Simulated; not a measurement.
# Th2Si2O8, PBE: a self-consistent calculation at fixed positions

Program: an electronic-structure code (development build), plane waves with its own PAW datasets. The cell is strained, with displaced atoms. It was generated, and needn't be a real material.

## Input

Lengths are in Å, energies in eV and positions fractional. Keys for the starting density, mixing and convergence are left out.

```yaml
crystal:
  lattice:
    - [-3.671247, 3.613527, 3.075759]
    - [3.84005, -3.664864, 3.324257]
    - [3.446864, 3.440482, -3.133709]
  atoms:
    - { symbol: Th, position: [0.004283, 0.003322, 0.009104] }
    - { symbol: Th, position: [0.73682, 0.244767, 0.495463] }
    - { symbol: Si, position: [0.495789, 0.496189, 0.986143] }
    - { symbol: Si, position: [0.23376, 0.737382, 0.486036] }
    - { symbol: O, position: [0.509285, 0.340942, 0.172918] }
    - { symbol: O, position: [0.091571, 0.422764, 0.324677] }
    - { symbol: O, position: [0.193374, 0.352271, 0.834409] }
    - { symbol: O, position: [0.092725, 0.762728, 0.665389] }
    - { symbol: O, position: [0.232301, 0.8933, 0.330167] }
    - { symbol: O, position: [0.637284, 0.479852, 0.828806] }
    - { symbol: O, position: [0.568543, 0.912484, 0.66105] }
    - { symbol: O, position: [0.651987, 0.813671, 0.166002] }
kpoints:
  mp_grid: { grid: [4, 4, 4], shift: [0.5, 0.0, 0.5] }
magnetization:
  spin_polarized: false
scf:
  occupations: { method: fermi_dirac }
  lower_state_search: "off"
hamiltonian:
  pseudopotentials: { kind: paw }
  xc: pbe
basis:
  ecutwfc: 420
```

## Result

- Free energy: -32294.7018 eV per cell, -2691.2251 eV per atom (its zero depends on the PAW datasets)
- Energy extrapolated to zero smearing: -32294.7018 eV per cell
- Valence electrons: 80
- k-points at the start of the run: 32
- Spin: not polarised

Electrons near each atom are the smooth valence density's integral over a sphere (radii in Å: Th 1.40, Si 1.40, O 0.95). The spheres may overlap, only waves up to 11 Å⁻¹ are summed, and the values aren't ionic charges.

| Atom | Electrons |
|---|---|
| Th 1 | 8.43 |
| Th 2 | 8.44 |
| Si 3 | 9.56 |
| Si 4 | 8.86 |
| O 5 | 5.85 |
| O 6 | 5.87 |
| O 7 | 6.00 |
| O 8 | 5.90 |
| O 9 | 5.96 |
| O 10 | 6.00 |
| O 11 | 5.88 |
| O 12 | 5.85 |

Long-wave Fourier components of the smooth valence density, as its integral over the cell times exp(-iG·r), in electrons:

| h k l | d, Å | Re | Im |
|---|---|---|---|
| 1 -1 0 | 5.222 | 0.32 | -0.67 |
| 0 1 0 | 4.929 | 0.13 | -0.72 |
| 0 0 1 | 4.909 | -0.12 | -0.93 |
| 0 1 -1 | 4.767 | -0.47 | 0.38 |
| 1 0 0 | 4.702 | -0.97 | -0.66 |
| 1 0 -1 | 4.682 | 0.15 | 0.32 |
| 1 -1 -1 | 3.634 | 23.5 | 0.15 |
| 1 -1 1 | 3.522 | 23.3 | 1.10 |
| 1 1 -1 | 3.196 | 1.06 | -0.70 |
| 1 -2 0 | 3.009 | -5.48 | 4.60 |
| 1 -2 1 | 2.939 | -4.29 | -6.14 |
| 2 -1 -1 | 2.880 | -6.01 | -4.28 |
| 0 1 1 | 2.871 | -4.56 | -4.90 |
| 2 -1 0 | 2.856 | -4.64 | 4.08 |

This state isn't known to be the ground state.
